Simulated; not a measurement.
# Tl3La3, r2SCAN: a self-consistent calculation at fixed positions

Program: an electronic-structure code (development build), plane waves with its own PAW datasets. The cell is a slab in vacuum. It was generated, and needn't be a real material.

## Input

Lengths are in Å, energies in eV and positions fractional. Keys for the starting density, mixing and convergence are left out.

```yaml
crystal:
  lattice:
    - [3.752463, 0.0, 0.0]
    - [0.02811, -3.927454, 0.0]
    - [0.0, 0.0, 19.739427]
  atoms:
    - { symbol: Tl, position: [0.443968, 0.459024, 0.143315] }
    - { symbol: Tl, position: [0.528919, 0.515858, 0.350469] }
    - { symbol: Tl, position: [0.573838, 0.459666, 0.561579] }
    - { symbol: La, position: [0.984757, 0.970983, 0.049394] }
    - { symbol: La, position: [0.975011, 0.95366, 0.240901] }
    - { symbol: La, position: [0.005169, 0.997857, 0.456788] }
kpoints:
  mp_grid: { grid: [5, 5, 1], shift: [0.0, 0.5, 0.0] }
magnetization:
  spin_polarized: false
scf:
  occupations: { method: fermi_dirac }
  lower_state_search: "off"
hamiltonian:
  pseudopotentials: { kind: paw }
  xc: r2scan
basis:
  ecutwfc: 500
```

## Result

- Free energy: -53170.8736 eV per cell, -8861.8123 eV per atom (its zero depends on the PAW datasets)
- Energy extrapolated to zero smearing: -53170.7663 eV per cell
- Valence electrons: 72
- k-points at the start of the run: 13
- Spin: not polarised

Electrons near each atom are the smooth valence density's integral over a sphere (radii in Å: Tl 1.40, La 1.40). The spheres may overlap, only waves up to 11 Å⁻¹ are summed, and the values aren't ionic charges.

| Atom | Electrons |
|---|---|
| Tl 1 | 11.50 |
| Tl 2 | 11.40 |
| Tl 3 | 11.27 |
| La 4 | 8.21 |
| La 5 | 8.22 |
| La 6 | 8.20 |

Long-wave Fourier components of the smooth valence density, as its integral over the cell times exp(-iG·r), in electrons:

| h k l | d, Å | Re | Im |
|---|---|---|---|
| 0 0 1 | 19.739 | -11.0 | -32.3 |
| 0 0 2 | 9.870 | 8.81 | -10.6 |
| 0 0 3 | 6.580 | -6.31 | -2.87 |
| 0 0 4 | 4.935 | -4.56 | -10.4 |
| 0 0 5 | 3.948 | 1.82 | 8.61 |
| 0 1 0 | 3.928 | -9.01 | -0.81 |
| 0 1 1 | 3.852 | 9.41 | 2.99 |
| 0 1 -1 | 3.852 | 5.94 | -0.83 |
| 1 0 0 | 3.752 | -7.95 | 3.57 |
| 1 0 1 | 3.686 | 5.50 | -3.69 |
| 1 0 -1 | 3.686 | 8.52 | -7.35 |
| 0 1 2 | 3.649 | -1.42 | 2.62 |
| 0 1 -2 | 3.649 | 5.84 | -6.55 |
| 1 0 2 | 3.507 | 1.08 | 6.10 |

This state isn't known to be the ground state.
